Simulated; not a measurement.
# Si4O8, RPBE: a self-consistent calculation at fixed positions

Program: an electronic-structure code (development build), plane waves with its own PAW datasets. The cell matches entry 9006291 of the Crystallography Open Database, at 0.995 times its volume per atom.

## Input

Lengths are in Å, energies in eV and positions fractional. Keys for the starting density, mixing and convergence are left out.

```yaml
crystal:
  lattice:
    - [4.42530958, 2.36987446, 0.0]
    - [4.42530958, -2.36987446, 0.0]
    - [3.7662447, 0.0, -7.9269361]
  atoms:
    - { symbol: Si, position: [0.94054, 0.68404, 0.81313] }
    - { symbol: Si, position: [0.31596, 0.05946, 0.68687] }
    - { symbol: Si, position: [0.05946, 0.31596, 0.18687] }
    - { symbol: Si, position: [0.68404, 0.94054, 0.31313] }
    - { symbol: O, position: [0.5, 0.0, 0.5] }
    - { symbol: O, position: [0.0, 0.5, 0.0] }
    - { symbol: O, position: [0.80983, 0.56637, 0.3123] }
    - { symbol: O, position: [0.43363, 0.19017, 0.1877] }
    - { symbol: O, position: [0.19017, 0.43363, 0.6877] }
    - { symbol: O, position: [0.56637, 0.80983, 0.8123] }
    - { symbol: O, position: [0.00488, 0.99512, 0.75] }
    - { symbol: O, position: [0.99512, 0.00488, 0.25] }
kpoints:
  mp_grid: { grid: [5, 5, 3], shift: [0.5, 0.5, 0.5] }
magnetization:
  spin_polarized: false
scf:
  occupations: { method: fermi_dirac, width: 0.1151 }
  lower_state_search: "off"
hamiltonian:
  pseudopotentials: { kind: paw }
  xc: rpbe
basis:
  ecutwfc: 420
```

## Result

- Free energy: -7122.5871 eV per cell, -593.5489 eV per atom (its zero depends on the PAW datasets)
- Energy extrapolated to zero smearing: -7122.5871 eV per cell
- Valence electrons: 64
- k-points at the start of the run: 24
- Spin: not polarised

Electrons near each atom are the smooth valence density's integral over a sphere (radii in Å: Si 1.40, O 0.95). The spheres may overlap, only waves up to 11 Å⁻¹ are summed, and the values aren't ionic charges.

| Atom | Electrons |
|---|---|
| Si 1 | 7.41 |
| Si 2 | 7.41 |
| Si 3 | 7.41 |
| Si 4 | 7.41 |
| O 5 | 6.03 |
| O 6 | 6.03 |
| O 7 | 6.00 |
| O 8 | 6.00 |
| O 9 | 6.00 |
| O 10 | 6.00 |
| O 11 | 6.00 |
| O 12 | 6.00 |

Long-wave Fourier components of the smooth valence density, as its integral over the cell times exp(-iG·r), in electrons:

| h k l | d, Å | Re | Im |
|---|---|---|---|
| 0 1 0 | 4.077 | 6.44 | 0.00 |
| 1 0 0 | 4.077 | 6.44 | 0.00 |
| 0 1 1 | 3.999 | -14.0 | 0.00 |
| 1 0 1 | 3.999 | 14.0 | 0.00 |
| 1 1 0 | 3.997 | -19.4 | 0.00 |
| 0 0 2 | 3.963 | -19.2 | 0.00 |
| 0 1 2 | 3.215 | -17.4 | 0.00 |
| 1 0 2 | 3.215 | -17.4 | 0.00 |
| 0 1 -2 | 2.574 | 3.16 | 0.00 |
| 1 0 -2 | 2.574 | 3.16 | 0.00 |
| 1 2 1 | 2.495 | 16.8 | 0.00 |
| 2 1 1 | 2.495 | -16.8 | 0.00 |
| 0 1 3 | 2.479 | -14.2 | 0.00 |
| 1 0 3 | 2.479 | 14.2 | 0.00 |

This state isn't known to be the ground state.
